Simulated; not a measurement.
# Zn2Cl4Al3Li3Si3, a composed functional: a self-consistent calculation at fixed positions

Program: an electronic-structure code (development build), plane waves with its own PAW datasets. The cell is a stack of two films. It was generated, and needn't be a real material.

## Input

Lengths are in Å, energies in eV and positions fractional. Keys for the starting density, mixing and convergence are left out.

```yaml
crystal:
  lattice:
    - [4.072335, 0.091922, 0.062027]
    - [2.115772, 3.602123, 0.000561]
    - [0.357651, -0.202756, 22.894494]
  atoms:
    - { symbol: Zn, position: [0.198868, 0.8578, 0.114993] }
    - { symbol: Zn, position: [0.975361, 0.39682, 0.339653] }
    - { symbol: Cl, position: [0.554774, 0.16991, 0.062222] }
    - { symbol: Cl, position: [0.138417, 0.858975, 0.278365] }
    - { symbol: Cl, position: [0.903902, 0.500655, 0.167927] }
    - { symbol: Cl, position: [0.707091, 0.088006, 0.406265] }
    - { symbol: Al, position: [0.702801, 0.068172, 0.515984] }
    - { symbol: Al, position: [0.091897, 0.310186, 0.692864] }
    - { symbol: Al, position: [0.454753, 0.708963, 0.859054] }
    - { symbol: Li, position: [0.442772, 0.747393, 0.600853] }
    - { symbol: Li, position: [0.845805, 0.959508, 0.765754] }
    - { symbol: Li, position: [0.062735, 0.394891, 0.941038] }
    - { symbol: Si, position: [0.139504, 0.337452, 0.569714] }
    - { symbol: Si, position: [0.409873, 0.744441, 0.714826] }
    - { symbol: Si, position: [0.724958, 0.049818, 0.895152] }
kpoints:
  mp_grid: { grid: [5, 5, 1], shift: [0.0, 0.5, 0.0] }
magnetization:
  spin_polarized: false
scf:
  occupations: { method: fermi_dirac }
  lower_state_search: "off"
hamiltonian:
  pseudopotentials: { kind: paw }
  xc:
    exchange: { pbe: { weight: 1.0, kappa: 0.478, mu: 0.1947 } }
    correlation: lyp
basis:
  ecutwfc: 420
```

## Result

- Free energy: -14992.0297 eV per cell, -999.4686 eV per atom (its zero depends on the PAW datasets)
- Energy extrapolated to zero smearing: -14991.9777 eV per cell
- Valence electrons: 82
- k-points at the start of the run: 13
- Spin: not polarised

Electrons near each atom are the smooth valence density's integral over a sphere (radii in Å: Zn 1.40, Cl 1.28, Al 1.40, Li 1.40, Si 1.40). The spheres may overlap, only waves up to 11 Å⁻¹ are summed, and the values aren't ionic charges.

| Atom | Electrons |
|---|---|
| Zn 1 | 10.79 |
| Zn 2 | 10.84 |
| Cl 3 | 6.14 |
| Cl 4 | 6.11 |
| Cl 5 | 6.12 |
| Cl 6 | 6.15 |
| Al 7 | 1.97 |
| Al 8 | 2.35 |
| Al 9 | 2.05 |
| Li 10 | 3.03 |
| Li 11 | 2.87 |
| Li 12 | 2.66 |
| Si 13 | 3.36 |
| Si 14 | 3.62 |
| Si 15 | 3.39 |

Long-wave Fourier components of the smooth valence density, as its integral over the cell times exp(-iG·r), in electrons:

| h k l | d, Å | Re | Im |
|---|---|---|---|
| 0 0 1 | 22.884 | 2.68 | -18.3 |
| 0 0 2 | 11.442 | -5.82 | -3.73 |
| 0 0 3 | 7.628 | 4.30 | -10.1 |
| 0 0 4 | 5.721 | -19.8 | -9.93 |
| 0 0 5 | 4.577 | -13.7 | 15.1 |
| 0 0 6 | 3.814 | -5.72 | 2.61 |
| 1 1 0 | 3.601 | 2.34 | -4.61 |
| 1 1 1 | 3.568 | 0.36 | 1.15 |
| 0 1 0 | 3.553 | 3.95 | -0.29 |
| 1 1 -1 | 3.547 | 10.1 | 3.81 |
| 0 1 -1 | 3.521 | 5.73 | 2.69 |
| 0 1 1 | 3.501 | 3.21 | 7.14 |
| 1 0 0 | 3.463 | 12.8 | -2.82 |
| 1 1 2 | 3.454 | -5.23 | 0.05 |

This state isn't known to be the ground state.
